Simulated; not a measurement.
# GdMn2Si2, PBE +U: a self-consistent calculation at fixed positions

Program: an electronic-structure code (development build), plane waves with its own PAW datasets. The cell is a crystal's, with a point defect. It was generated, and needn't be a real material.

## Input

Lengths are in Å, energies in eV and positions fractional. Keys for the starting density, mixing and convergence are left out.

```yaml
crystal:
  lattice:
    - [3.997193, 0.066503, 0.011008]
    - [0.066503, 4.120551, 0.070367]
    - [0.019626, 0.125455, 6.970388]
  atoms:
    - { symbol: Gd, position: [0.690734, 0.745583, 0.366974] }
    - { symbol: Mn, position: [0.780941, 0.25265, 0.984482] }
    - { symbol: Mn, position: [0.241031, 0.697393, 0.95359] }
    - { symbol: Si, position: [0.236098, 0.24605, 0.205442] }
    - { symbol: Si, position: [0.766312, 0.785119, 0.790321] }
kpoints:
  mp_grid: { grid: [5, 5, 3], shift: [0.5, 0.0, 0.5] }
magnetization:
  spin_polarized: true
scf:
  occupations: { method: fermi_dirac }
hamiltonian:
  pseudopotentials: { kind: paw }
  xc: pbe
  hubbard:
    projectors: all-electron-ortho-atomic
    sites:
      - { species: Gd, l: f, u_eff: 3.26 }
      - { species: Mn, l: d, u_eff: 6.31 }
basis:
  ecutwfc: 420
```

## Result

- Free energy: -18396.0624 eV per cell, -3679.2125 eV per atom (its zero depends on the PAW datasets)
- Energy extrapolated to zero smearing: -18396.0402 eV per cell
- Valence electrons: 56
- k-points at the start of the run: 38
- Spin: collinear
- Total spin moment of the cell: about 16.0 μB

Electrons near each atom are the smooth valence density's integral over a sphere (radii in Å: Gd 1.40, Mn 1.40, Si 1.40). The spheres may overlap, only waves up to 11 Å⁻¹ are summed, and the values aren't ionic charges. The spin moments are the program's own, from other spheres that don't overlap.

| Atom | Electrons | Spin moment, μB |
|---|---|---|
| Gd 1 | 15.63 | 7.16 |
| Mn 2 | 14.32 | 4.12 |
| Mn 3 | 14.36 | 3.96 |
| Si 4 | 3.49 | -0.15 |
| Si 5 | 3.65 | -0.18 |

Long-wave Fourier components of the smooth valence density, as its integral over the cell times exp(-iG·r), in electrons:

| h k l | d, Å | Re | Im |
|---|---|---|---|
| 0 0 1 | 6.967 | 18.0 | -6.38 |
| 0 1 0 | 4.117 | -3.93 | 12.2 |
| 1 0 0 | 3.996 | -1.23 | 11.6 |
| 0 1 1 | 3.600 | 0.14 | -9.46 |
| 0 1 -1 | 3.491 | -6.95 | -8.27 |
| 0 0 2 | 3.484 | 16.1 | 19.8 |
| 1 0 1 | 3.473 | 12.7 | -3.41 |
| 1 0 -1 | 3.459 | -1.41 | -10.5 |
| 1 1 0 | 2.915 | 7.88 | -2.02 |
| 1 -1 0 | 2.822 | -8.20 | 7.89 |
| 1 1 1 | 2.717 | 19.5 | 13.9 |
| 0 1 2 | 2.706 | -16.3 | -4.68 |
| 1 1 -1 | 2.663 | 26.9 | -5.82 |
| 1 -1 -1 | 2.634 | -24.8 | 11.9 |

This state isn't known to be the ground state.
